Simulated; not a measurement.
# Co4Pt8Cr4, PBE: a self-consistent calculation at fixed positions

Program: an electronic-structure code (development build), plane waves with its own PAW datasets. The cell is strained, with displaced atoms. It was generated, and needn't be a real material.

## Input

Lengths are in Å, energies in eV and positions fractional. Keys for the starting density, mixing and convergence are left out.

```yaml
crystal:
  lattice:
    - [7.614443, 0.025583, 0.072382]
    - [0.048291, 3.837157, 3.732789]
    - [0.022708, -3.885605, 3.782181]
  atoms:
    - { symbol: Co, position: [0.289619, 0.734852, 0.21071] }
    - { symbol: Co, position: [0.232993, 0.275379, 0.761914] }
    - { symbol: Co, position: [0.7336, 0.743193, 0.253837] }
    - { symbol: Co, position: [0.706769, 0.219906, 0.775556] }
    - { symbol: Pt, position: [0.034509, 0.432911, 0.052537] }
    - { symbol: Pt, position: [0.039596, 0.992796, 0.46716] }
    - { symbol: Pt, position: [0.527839, 0.48857, 0.124324] }
    - { symbol: Pt, position: [0.5291, 0.981431, 0.48409] }
    - { symbol: Pt, position: [0.266733, 0.21461, 0.228233] }
    - { symbol: Pt, position: [0.296729, 0.797931, 0.772736] }
    - { symbol: Pt, position: [0.752791, 0.264713, 0.26611] }
    - { symbol: Pt, position: [0.757513, 0.680603, 0.704262] }
    - { symbol: Cr, position: [0.991459, 0.965624, 0.027466] }
    - { symbol: Cr, position: [0.040133, 0.522229, 0.503846] }
    - { symbol: Cr, position: [0.497067, 0.030341, 0.023481] }
    - { symbol: Cr, position: [0.534817, 0.468261, 0.514025] }
kpoints:
  mp_grid: { grid: [3, 4, 4], shift: [0.0, 0.5, 0.0] }
magnetization:
  spin_polarized: false
scf:
  occupations: { method: fermi_dirac }
  lower_state_search: "off"
hamiltonian:
  pseudopotentials: { kind: paw }
  xc: pbe
basis:
  ecutwfc: 420
```

## Result

- Free energy: -134191.2177 eV per cell, -8386.9511 eV per atom (its zero depends on the PAW datasets)
- Energy extrapolated to zero smearing: -134190.7809 eV per cell
- Valence electrons: 268
- k-points at the start of the run: 24
- Spin: not polarised

Electrons near each atom are the smooth valence density's integral over a sphere (radii in Å: Co 1.39, Pt 1.40, Cr 1.40). The spheres may overlap, only waves up to 11 Å⁻¹ are summed, and the values aren't ionic charges.

| Atom | Electrons |
|---|---|
| Co 1 | 17.18 |
| Co 2 | 16.89 |
| Co 3 | 17.34 |
| Co 4 | 16.90 |
| Pt 5 | 17.38 |
| Pt 6 | 17.18 |
| Pt 7 | 17.99 |
| Pt 8 | 17.39 |
| Pt 9 | 17.64 |
| Pt 10 | 17.15 |
| Pt 11 | 17.62 |
| Pt 12 | 17.15 |
| Cr 13 | 13.42 |
| Cr 14 | 13.48 |
| Cr 15 | 14.08 |
| Cr 16 | 14.45 |

Long-wave Fourier components of the smooth valence density, as its integral over the cell times exp(-iG·r), in electrons:

| h k l | d, Å | Re | Im |
|---|---|---|---|
| 1 0 0 | 7.613 | -14.1 | -1.02 |
| 0 0 1 | 5.420 | 0.24 | -23.1 |
| 0 1 0 | 5.351 | -0.48 | -6.50 |
| 1 0 1 | 4.434 | 2.83 | -8.06 |
| 1 1 0 | 4.416 | -2.29 | -10.6 |
| 1 0 -1 | 4.397 | -0.40 | -14.8 |
| 1 -1 0 | 4.340 | -0.46 | -6.26 |
| 0 1 -1 | 3.861 | -5.41 | -12.8 |
| 2 0 0 | 3.807 | -13.0 | -23.7 |
| 0 1 1 | 3.757 | 2.71 | -5.39 |
| 1 1 -1 | 3.453 | 6.49 | 7.33 |
| 1 -1 1 | 3.434 | -3.35 | -2.29 |
| 1 1 1 | 3.395 | -0.67 | -7.41 |
| 1 -1 -1 | 3.344 | -9.46 | 14.5 |

This state isn't known to be the ground state.
